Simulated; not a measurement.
# SrRhF6, r2SCAN with spin-orbit coupling: a self-consistent calculation at fixed positions

Program: an electronic-structure code (development build), plane waves with its own PAW datasets. The cell is a known structure type with other elements put in, at an estimated volume. It was generated, and needn't be a real material.

## Input

Lengths are in Å, energies in eV and positions fractional. Keys for the starting density, mixing and convergence are left out.

```yaml
crystal:
  lattice:
    - [3.564467, 2.057948, 2.235899]
    - [-3.564467, 2.057948, 2.235899]
    - [0.0, -4.115896, 2.235899]
  atoms:
    - { symbol: Sr, position: [0.5, 0.5, 0.5] }
    - { symbol: Rh, position: [0.0, 0.0, 0.0], spin: 1, spin_axis: [0.76099, 0.43936, 0.47735] }
    - { symbol: F, position: [0.276, 0.916, 0.276] }
    - { symbol: F, position: [0.276, 0.276, 0.916] }
    - { symbol: F, position: [0.916, 0.276, 0.276] }
    - { symbol: F, position: [0.724, 0.084, 0.724] }
    - { symbol: F, position: [0.084, 0.724, 0.724] }
    - { symbol: F, position: [0.724, 0.724, 0.084] }
kpoints:
  mp_grid: { grid: [4, 4, 4], shift: [0.0, 0.0, 0.0] }
magnetization:
  noncollinear: true
  spin_orbit: true
scf:
  occupations: { method: fermi_dirac, width: 0.0965 }
hamiltonian:
  pseudopotentials: { kind: paw_fr }
  xc: r2scan
basis:
  ecutwfc: 500
```

## Result

- Free energy: -14820.8685 eV per cell, -1852.6086 eV per atom (its zero depends on the PAW datasets)
- Energy extrapolated to zero smearing: -14820.8094 eV per cell
- Valence electrons: 69
- k-points at the start of the run: 36
- Spin: spinor wavefunctions
- Total spin moment of the cell: about (0.7, 0.4, 0.5) μB

Electrons near each atom are the smooth valence density's integral over a sphere (radii in Å: Sr 1.40, Rh 1.40, F 0.96). The spheres may overlap, only waves up to 11 Å⁻¹ are summed, and the values aren't ionic charges. The spin moments are the program's own, under a smooth weight round each atom that overlaps its neighbours', so an atom can show some of a neighbour's spin and they needn't add up to the total.

| Atom | Electrons | Spin moment (x, y, z), μB |
|---|---|---|
| Sr 1 | 7.93 | 0.00, 0.00, 0.00 |
| Rh 2 | 18.27 | 0.46, 0.27, 0.29 |
| F 3 | 6.81 | 0.08, 0.04, 0.05 |
| F 4 | 6.81 | 0.08, 0.05, 0.05 |
| F 5 | 6.81 | 0.08, 0.05, 0.05 |
| F 6 | 6.81 | 0.08, 0.04, 0.05 |
| F 7 | 6.81 | 0.08, 0.05, 0.05 |
| F 8 | 6.81 | 0.08, 0.05, 0.05 |

Long-wave Fourier components of the smooth valence density, as its integral over the cell times exp(-iG·r), in electrons:

| h k l | d, Å | Re | Im |
|---|---|---|---|
| 0 0 1 | 4.543 | 13.5 | 0.00 |
| 0 1 0 | 4.543 | 13.5 | 0.00 |
| 1 0 0 | 4.543 | 13.5 | 0.00 |
| 0 1 -1 | 3.564 | 13.9 | 0.00 |
| 1 0 -1 | 3.564 | 13.9 | 0.00 |
| 1 -1 0 | 3.564 | 13.9 | 0.00 |
| 1 1 0 | 2.947 | 12.2 | 0.00 |
| 0 1 1 | 2.947 | 12.2 | 0.00 |
| 1 0 1 | 2.947 | 12.2 | 0.00 |
| 1 1 -1 | 2.804 | 16.9 | 0.00 |
| 1 -1 1 | 2.804 | 16.9 | 0.00 |
| 1 -1 -1 | 2.804 | 16.9 | 0.00 |
| 0 0 2 | 2.271 | -1.70 | 0.00 |
| 0 2 0 | 2.271 | -1.70 | 0.00 |

This state isn't known to be the ground state.
